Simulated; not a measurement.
# B2Ga3Er, PBE with spin-orbit coupling: a self-consistent calculation at fixed positions

Program: an electronic-structure code (development build), plane waves with its own PAW datasets. The cell is a known structure type with other elements put in, at an estimated volume. It was generated, and needn't be a real material.

## Input

Lengths are in Å, energies in eV and positions fractional. Keys for the starting density, mixing and convergence are left out.

```yaml
crystal:
  lattice:
    - [2.896404, 5.016719, 0.0]
    - [-2.896404, 5.016719, 0.0]
    - [0.0, 0.0, 3.1968]
  atoms:
    - { symbol: B, position: [0.3333, 0.3334, 0.0] }
    - { symbol: B, position: [0.6666, 0.6667, 0.0] }
    - { symbol: Ga, position: [0.5, 0.5, 0.5] }
    - { symbol: Ga, position: [0.5, 0.0, 0.5] }
    - { symbol: Ga, position: [0.0, 0.5, 0.5] }
    - { symbol: Er, position: [0.0, 0.0, 0.0], spin: 3, spin_axis: [0.71444, 0.69232, 0.1013] }
kpoints:
  mp_grid: { grid: [4, 4, 6], shift: [0.0, 0.0, 0.0] }
magnetization:
  noncollinear: true
  spin_orbit: true
scf:
  occupations: { method: fermi_dirac }
hamiltonian:
  pseudopotentials: { kind: paw_fr }
  xc: pbe
basis:
  ecutwfc: 420
```

## Result

- Free energy: -23760.5336 eV per cell, -3960.0889 eV per atom (its zero depends on the PAW datasets)
- Energy extrapolated to zero smearing: -23760.4296 eV per cell
- Valence electrons: 67
- k-points at the start of the run: 96
- Spin: spinor wavefunctions
- Total spin moment of the cell: about (1.1, 1.8, 0.0) μB

Electrons near each atom are the smooth valence density's integral over a sphere (radii in Å: B 1.15, Ga 1.40, Er 1.40). The spheres may overlap, only waves up to 11 Å⁻¹ are summed, and the values aren't ionic charges. The spin moments are the program's own, under a smooth weight round each atom that overlaps its neighbours', so an atom can show some of a neighbour's spin and they needn't add up to the total.

| Atom | Electrons | Spin moment (x, y, z), μB |
|---|---|---|
| B 1 | 2.71 | 0.00, 0.01, 0.00 |
| B 2 | 2.71 | 0.00, 0.01, 0.00 |
| Ga 3 | 12.22 | 0.00, 0.00, 0.00 |
| Ga 4 | 12.22 | 0.00, 0.00, 0.00 |
| Ga 5 | 12.22 | 0.00, 0.00, 0.00 |
| Er 6 | 19.95 | 1.07, 1.72, -0.01 |

Long-wave Fourier components of the smooth valence density, as its integral over the cell times exp(-iG·r), in electrons:

| h k l | d, Å | Re | Im |
|---|---|---|---|
| 1 1 0 | 5.017 | 4.93 | 0.00 |
| 0 1 0 | 5.017 | 4.93 | 0.00 |
| 1 0 0 | 5.017 | 4.93 | 0.00 |
| 0 0 1 | 3.197 | -10.1 | 0.00 |
| 1 2 0 | 2.896 | 7.86 | 0.00 |
| 2 1 0 | 2.896 | 7.86 | 0.00 |
| 1 -1 0 | 2.896 | 7.86 | 0.00 |
| 1 1 1 | 2.696 | 20.8 | 0.00 |
| 1 1 -1 | 2.696 | 20.8 | 0.00 |
| 0 1 1 | 2.696 | 20.8 | 0.00 |
| 0 1 -1 | 2.696 | 20.8 | 0.00 |
| 1 0 1 | 2.696 | 20.8 | 0.00 |
| 1 0 -1 | 2.696 | 20.8 | 0.00 |
| 2 2 0 | 2.508 | 36.2 | 0.00 |

This state isn't known to be the ground state. An open f shell has many self-consistent states, and a run often ends in a higher one.
